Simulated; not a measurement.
# Ba2Ti2O6, r2SCAN +U: a self-consistent calculation at fixed positions

Program: an electronic-structure code (development build), plane waves with its own PAW datasets. The cell matches entry 9014179 of the Crystallography Open Database, at 1.044 times its volume per atom.

## Input

Lengths are in Å, energies in eV and positions fractional. Keys for the starting density, mixing and convergence are left out.

```yaml
crystal:
  lattice:
    - [4.06384822, 0.0, 0.0]
    - [0.01092634, 4.06383807, 0.0]
    - [0.02185268, 0.02179181, 8.12763557]
  atoms:
    - { symbol: Ba, position: [0.0, 0.0, 0.0] }
    - { symbol: Ba, position: [0.0, 0.0, 0.5] }
    - { symbol: Ti, position: [0.4864, 0.4864, 0.2432] }
    - { symbol: Ti, position: [0.4864, 0.4864, 0.7432] }
    - { symbol: O, position: [0.5093, 0.5093, 0.00905] }
    - { symbol: O, position: [0.5093, 0.5093, 0.50905] }
    - { symbol: O, position: [0.0181, 0.5093, 0.25465] }
    - { symbol: O, position: [0.0181, 0.5093, 0.75465] }
    - { symbol: O, position: [0.5093, 0.0181, 0.25465] }
    - { symbol: O, position: [0.5093, 0.0181, 0.75465] }
kpoints:
  mp_grid: { grid: [5, 5, 3], shift: [0.5, 0.5, 0.0] }
magnetization:
  spin_polarized: true
scf:
  occupations: { method: fermi_dirac, width: 0.0405 }
hamiltonian:
  pseudopotentials: { kind: paw }
  xc: r2scan
  hubbard:
    projectors: all-electron-ortho-atomic
    sites: [{ species: Ti, l: d, u_eff: 2.15 }]
basis:
  ecutwfc: 500
```

## Result

- Free energy: -20363.8819 eV per cell, -2036.3882 eV per atom (its zero depends on the PAW datasets)
- Energy extrapolated to zero smearing: -20363.8819 eV per cell
- Valence electrons: 80
- k-points at the start of the run: 24
- Spin: collinear, with every site's spin moment under 0.01 μB

Electrons near each atom are the smooth valence density's integral over a sphere (radii in Å: Ba 1.40, Ti 1.40, O 0.95). The spheres may overlap, only waves up to 11 Å⁻¹ are summed, and the values aren't ionic charges.

| Atom | Electrons |
|---|---|
| Ba 1 | 7.40 |
| Ba 2 | 7.40 |
| Ti 3 | 11.57 |
| Ti 4 | 11.57 |
| O 5 | 5.73 |
| O 6 | 5.73 |
| O 7 | 5.73 |
| O 8 | 5.73 |
| O 9 | 5.73 |
| O 10 | 5.73 |

Long-wave Fourier components of the smooth valence density, as its integral over the cell times exp(-iG·r), in electrons:

| h k l | d, Å | Re | Im |
|---|---|---|---|
| 0 1 0 | 4.064 | -17.0 | -1.48 |
| 1 0 0 | 4.064 | -17.0 | -1.48 |
| 0 0 2 | 4.064 | -17.0 | -1.48 |
| 1 1 0 | 2.877 | 11.2 | 4.45 |
| 0 1 2 | 2.877 | 11.2 | 4.45 |
| 1 0 2 | 2.877 | 11.2 | 4.45 |
| 1 -1 0 | 2.870 | 11.1 | 0.00 |
| 0 1 -2 | 2.870 | 11.1 | 0.00 |
| 1 0 -2 | 2.870 | 11.1 | 0.00 |
| 1 1 2 | 2.353 | 14.5 | -8.15 |
| 1 1 -2 | 2.344 | 14.6 | -2.73 |
| 1 -1 2 | 2.344 | 14.6 | -2.73 |
| 1 -1 -2 | 2.344 | 14.6 | 2.73 |
| 0 2 0 | 2.032 | 30.0 | -1.27 |

This state isn't known to be the ground state.
